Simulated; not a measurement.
# Au2Fe2O8, PBE: a self-consistent calculation at fixed positions

Program: an electronic-structure code (development build), plane waves with its own PAW datasets. The cell is a known structure type with other elements put in, then strained and with its atoms displaced. It was generated, and needn't be a real material.

## Input

Lengths are in Å, energies in eV and positions fractional. Keys for the starting density, mixing and convergence are left out.

```yaml
crystal:
  lattice:
    - [4.719971, 0.170255, 0.146563]
    - [0.199667, 5.774872, -0.019247]
    - [-0.085748, -0.026021, 5.307344]
  atoms:
    - { symbol: Au, position: [0.008153, 0.171896, 0.250565] }
    - { symbol: Au, position: [0.016221, 0.829309, 0.744094] }
    - { symbol: Fe, position: [0.497886, 0.662904, 0.256617] }
    - { symbol: Fe, position: [0.52395, 0.327298, 0.75169] }
    - { symbol: O, position: [0.195277, 0.088477, 0.936159] }
    - { symbol: O, position: [0.776859, 0.111017, 0.591534] }
    - { symbol: O, position: [0.778396, 0.907589, 0.081126] }
    - { symbol: O, position: [0.209219, 0.894095, 0.448277] }
    - { symbol: O, position: [0.265431, 0.375867, 0.400291] }
    - { symbol: O, position: [0.740108, 0.384817, 0.134] }
    - { symbol: O, position: [0.735728, 0.632456, 0.616314] }
    - { symbol: O, position: [0.258035, 0.63333, 0.866861] }
kpoints:
  mp_grid: { grid: [4, 3, 4], shift: [0.0, 0.5, 0.5] }
magnetization:
  spin_polarized: false
scf:
  occupations: { method: fermi_dirac }
  lower_state_search: "off"
hamiltonian:
  pseudopotentials: { kind: paw }
  xc: pbe
basis:
  ecutwfc: 420
```

## Result

- Free energy: -39776.0643 eV per cell, -3314.6720 eV per atom (its zero depends on the PAW datasets)
- Energy extrapolated to zero smearing: -39775.7923 eV per cell
- Valence electrons: 118
- k-points at the start of the run: 24
- Spin: not polarised

Electrons near each atom are the smooth valence density's integral over a sphere (radii in Å: Au 1.40, Fe 1.40, O 0.95). The spheres may overlap, only waves up to 11 Å⁻¹ are summed, and the values aren't ionic charges.

| Atom | Electrons |
|---|---|
| Au 1 | 18.58 |
| Au 2 | 19.08 |
| Fe 3 | 15.26 |
| Fe 4 | 15.38 |
| O 5 | 5.62 |
| O 6 | 5.60 |
| O 7 | 5.50 |
| O 8 | 5.68 |
| O 9 | 5.55 |
| O 10 | 5.65 |
| O 11 | 5.53 |
| O 12 | 5.80 |

Long-wave Fourier components of the smooth valence density, as its integral over the cell times exp(-iG·r), in electrons:

| h k l | d, Å | Re | Im |
|---|---|---|---|
| 0 1 0 | 5.764 | 3.70 | 0.12 |
| 0 0 1 | 5.307 | -2.24 | 1.08 |
| 1 0 0 | 4.713 | 6.44 | -0.10 |
| 0 1 -1 | 3.924 | 8.04 | -2.19 |
| 0 1 1 | 3.885 | -5.43 | 0.50 |
| 1 1 0 | 3.782 | 32.9 | -1.87 |
| 1 0 1 | 3.551 | 0.43 | 1.11 |
| 1 -1 0 | 3.529 | 25.6 | -1.82 |
| 1 0 -1 | 3.498 | 0.80 | 0.45 |
| 1 1 1 | 3.088 | -38.0 | 2.68 |
| 1 1 -1 | 3.071 | 37.7 | -4.06 |
| 1 -1 1 | 2.962 | 37.7 | -4.02 |
| 1 -1 -1 | 2.915 | -37.8 | 4.40 |
| 0 2 0 | 2.882 | -18.3 | -0.62 |

This state isn't known to be the ground state.
